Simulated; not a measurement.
# Si2Lu2Au2, a composed functional: a self-consistent calculation at fixed positions

Program: an electronic-structure code (development build), plane waves with its own PAW datasets. The cell is a known structure type with other elements put in, at an estimated volume. It was generated, and needn't be a real material.

## Input

Lengths are in Å, energies in eV and positions fractional. Keys for the starting density, mixing and convergence are left out.

```yaml
crystal:
  lattice:
    - [4.390103, 0.0, 0.0]
    - [-2.195052, 3.801945, 0.0]
    - [0.0, 0.0, 7.134281]
  atoms:
    - { symbol: Si, position: [0.3333, 0.6667, 0.2886] }
    - { symbol: Si, position: [0.6666, 0.3333, 0.7886] }
    - { symbol: Lu, position: [0.0, 0.0, 0.9941] }
    - { symbol: Lu, position: [0.0, 0.0, 0.4941] }
    - { symbol: Au, position: [0.3333, 0.6667, 0.7] }
    - { symbol: Au, position: [0.6666, 0.3333, 0.2] }
kpoints:
  mp_grid: { grid: [3, 3, 2], shift: [0, 0, 0] }
magnetization:
  spin_polarized: false
scf:
  occupations: { method: fermi_dirac, width: 0.0478 }
hamiltonian:
  pseudopotentials: { kind: paw }
  xc: { preset: r2scan0, exx: 0.057 }
basis:
  ecutwfc: 500
```

## Result

The hybrid ran on the mesh above. Its free energy and density were then corrected to a 5×5×3 mesh, by adding the change that an r2SCAN run showed between the two meshes.

- Free energy: -57093.8356 eV per cell, -9515.6393 eV per atom (its zero depends on the PAW datasets)
- Valence electrons: 96
- k-points at the start of the run: 8
- Spin: not polarised

Electrons near each atom are the smooth valence density's integral over a sphere (radii in Å: Si 1.40, Lu 1.40, Au 1.40). The spheres may overlap, only waves up to 11 Å⁻¹ are summed, and the values aren't ionic charges.

| Atom | Electrons |
|---|---|
| Si 1 | 3.37 |
| Si 2 | 3.37 |
| Lu 3 | 22.84 |
| Lu 4 | 22.84 |
| Au 5 | 18.06 |
| Au 6 | 18.06 |

Long-wave Fourier components of the smooth valence density, as the integral over the cell of the density times exp(-iG·r), in electrons:

| h k l | d, Å | Re | Im |
|---|---|---|---|
| 0 1 0 | 3.802 | 22.8 | 0.00 |
| 1 0 0 | 3.802 | 22.8 | 0.00 |
| 1 -1 0 | 3.802 | 22.8 | 0.00 |
| 0 0 2 | 3.567 | 12.9 | -11.4 |
| 0 1 1 | 3.355 | -18.8 | -7.53 |
| 0 1 -1 | 3.355 | 18.8 | -7.53 |
| 1 0 1 | 3.355 | 18.8 | 7.53 |
| 1 0 -1 | 3.355 | -18.8 | 7.52 |
| 1 -1 1 | 3.355 | -18.8 | -7.53 |
| 1 -1 -1 | 3.355 | 18.8 | -7.52 |
| 0 1 2 | 2.601 | 39.9 | 7.93 |
| 0 1 -2 | 2.601 | 39.9 | -7.93 |
| 1 0 2 | 2.601 | 39.9 | 7.94 |
| 1 0 -2 | 2.601 | 40.0 | -7.93 |

This state isn't known to be the ground state.
